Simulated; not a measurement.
# AlTl3, PBEsol: a self-consistent calculation at fixed positions

Program: an electronic-structure code (development build), plane waves with its own PAW datasets. The cell is a known structure type with other elements put in, at an estimated volume. It was generated, and needn't be a real material.

## Input

Lengths are in Å, energies in eV and positions fractional. Keys for the starting density, mixing and convergence are left out.

```yaml
crystal:
  lattice:
    - [5.085892, 0.0, 0.0]
    - [0.0, 5.085892, 0.0]
    - [0.0, 0.0, 5.085892]
  atoms:
    - { symbol: Al, position: [0.0, 0.0, 0.0] }
    - { symbol: Tl, position: [0.0, 0.5, 0.5] }
    - { symbol: Tl, position: [0.5, 0.0, 0.5] }
    - { symbol: Tl, position: [0.5, 0.5, 0.0] }
kpoints:
  mp_grid: { grid: [4, 4, 4], shift: [0.0, 0.0, 0.0] }
magnetization:
  spin_polarized: false
scf:
  occupations: { method: gaussian, width: 0.0515 }
  lower_state_search: "off"
hamiltonian:
  pseudopotentials: { kind: paw }
  xc: pbesol
basis:
  ecutwfc: 420
```

## Result

- Free energy: -34410.2041 eV per cell, -8602.5510 eV per atom (its zero depends on the PAW datasets)
- Energy extrapolated to zero smearing: -34410.2032 eV per cell
- Valence electrons: 42
- k-points at the start of the run: 10
- Spin: not polarised

Electrons near each atom are the smooth valence density's integral over a sphere (radii in Å: Al 1.40, Tl 1.40). The spheres may overlap, only waves up to 11 Å⁻¹ are summed, and the values aren't ionic charges.

| Atom | Electrons |
|---|---|
| Al 1 | 1.56 |
| Tl 2 | 11.18 |
| Tl 3 | 11.18 |
| Tl 4 | 11.18 |

Long-wave Fourier components of the smooth valence density, as its integral over the cell times exp(-iG·r), in electrons:

| h k l | d, Å | Re | Im |
|---|---|---|---|
| 0 0 1 | 5.086 | -8.53 | 0.00 |
| 0 1 0 | 5.086 | -8.53 | 0.00 |
| 1 0 0 | 5.086 | -8.53 | 0.00 |
| 0 1 1 | 3.596 | -7.36 | 0.00 |
| 0 1 -1 | 3.596 | -7.36 | 0.00 |
| 1 0 1 | 3.596 | -7.36 | 0.00 |
| 1 0 -1 | 3.596 | -7.36 | 0.00 |
| 1 1 0 | 3.596 | -7.36 | 0.00 |
| 1 -1 0 | 3.596 | -7.36 | 0.00 |
| 1 1 1 | 2.936 | 20.5 | 0.00 |
| 1 1 -1 | 2.936 | 20.5 | 0.00 |
| 1 -1 1 | 2.936 | 20.5 | 0.00 |
| 1 -1 -1 | 2.936 | 20.5 | 0.00 |
| 0 0 2 | 2.543 | 17.0 | 0.00 |

This state isn't known to be the ground state.
